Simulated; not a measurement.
# Li4Tm2, a composed functional: a self-consistent calculation at fixed positions

Program: an electronic-structure code (development build), plane waves with its own PAW datasets. The cell is a known structure type with other elements put in, at an estimated volume. It was generated, and needn't be a real material.

## Input

Lengths are in Å, energies in eV and positions fractional. Keys for the starting density, mixing and convergence are left out.

```yaml
crystal:
  lattice:
    - [0.0, 3.59479825, 3.59479825]
    - [3.59479825, 0.0, 3.59479825]
    - [3.59479825, 3.59479825, 0.0]
  atoms:
    - { symbol: Li, position: [0.625, 0.625, 0.625] }
    - { symbol: Li, position: [0.125, 0.625, 0.625] }
    - { symbol: Li, position: [0.625, 0.625, 0.125] }
    - { symbol: Li, position: [0.625, 0.125, 0.625] }
    - { symbol: Tm, position: [0.0, 0.0, 0.0] }
    - { symbol: Tm, position: [0.25, 0.25, 0.25] }
kpoints:
  mp_grid: { grid: [4, 4, 4], shift: [0.0, 0.0, 0.0] }
magnetization:
  spin_polarized: false
scf:
  occupations: { method: fermi_dirac }
  lower_state_search: standard
hamiltonian:
  pseudopotentials: { kind: paw }
  xc: { exchange: r2scan, correlation: pbesol }
basis:
  ecutwfc: 500
```

## Result

- Free energy: -26685.4113 eV per cell, -4447.5686 eV per atom (its zero depends on the PAW datasets)
- Energy extrapolated to zero smearing: -26685.1515 eV per cell
- Valence electrons: 58
- k-points at the start of the run: 36 (the crystal's symmetry wasn't imposed)
- Spin: not polarised

Electrons near each atom are the smooth valence density's integral over a sphere (radii in Å: Li 1.40, Tm 1.40). The spheres may overlap, only waves up to 11 Å⁻¹ are summed, and the values aren't ionic charges.

| Atom | Electrons |
|---|---|
| Li 1 | 3.04 |
| Li 2 | 3.04 |
| Li 3 | 3.04 |
| Li 4 | 3.04 |
| Tm 5 | 21.11 |
| Tm 6 | 21.11 |

Long-wave Fourier components of the smooth valence density, as its integral over the cell times exp(-iG·r), in electrons:

| h k l | d, Å | Re | Im |
|---|---|---|---|
| 0 0 1 | 4.151 | 15.2 | -15.2 |
| 0 1 0 | 4.151 | 15.2 | -15.2 |
| 1 0 0 | 4.151 | 15.2 | -15.2 |
| 1 1 1 | 4.151 | 15.2 | 15.2 |
| 0 1 -1 | 2.542 | 28.4 | 0.00 |
| 1 0 -1 | 2.542 | 28.4 | 0.00 |
| 1 1 2 | 2.542 | 28.4 | 0.00 |
| 1 2 1 | 2.542 | 28.4 | 0.00 |
| 1 -1 0 | 2.542 | 28.4 | 0.00 |
| 2 1 1 | 2.542 | 28.4 | 0.00 |
| 0 1 2 | 2.168 | 14.8 | 14.8 |
| 0 2 1 | 2.168 | 14.8 | 14.8 |
| 1 0 2 | 2.168 | 14.8 | 14.8 |
| 1 1 -1 | 2.168 | 14.8 | -14.8 |

This state isn't known to be the ground state.
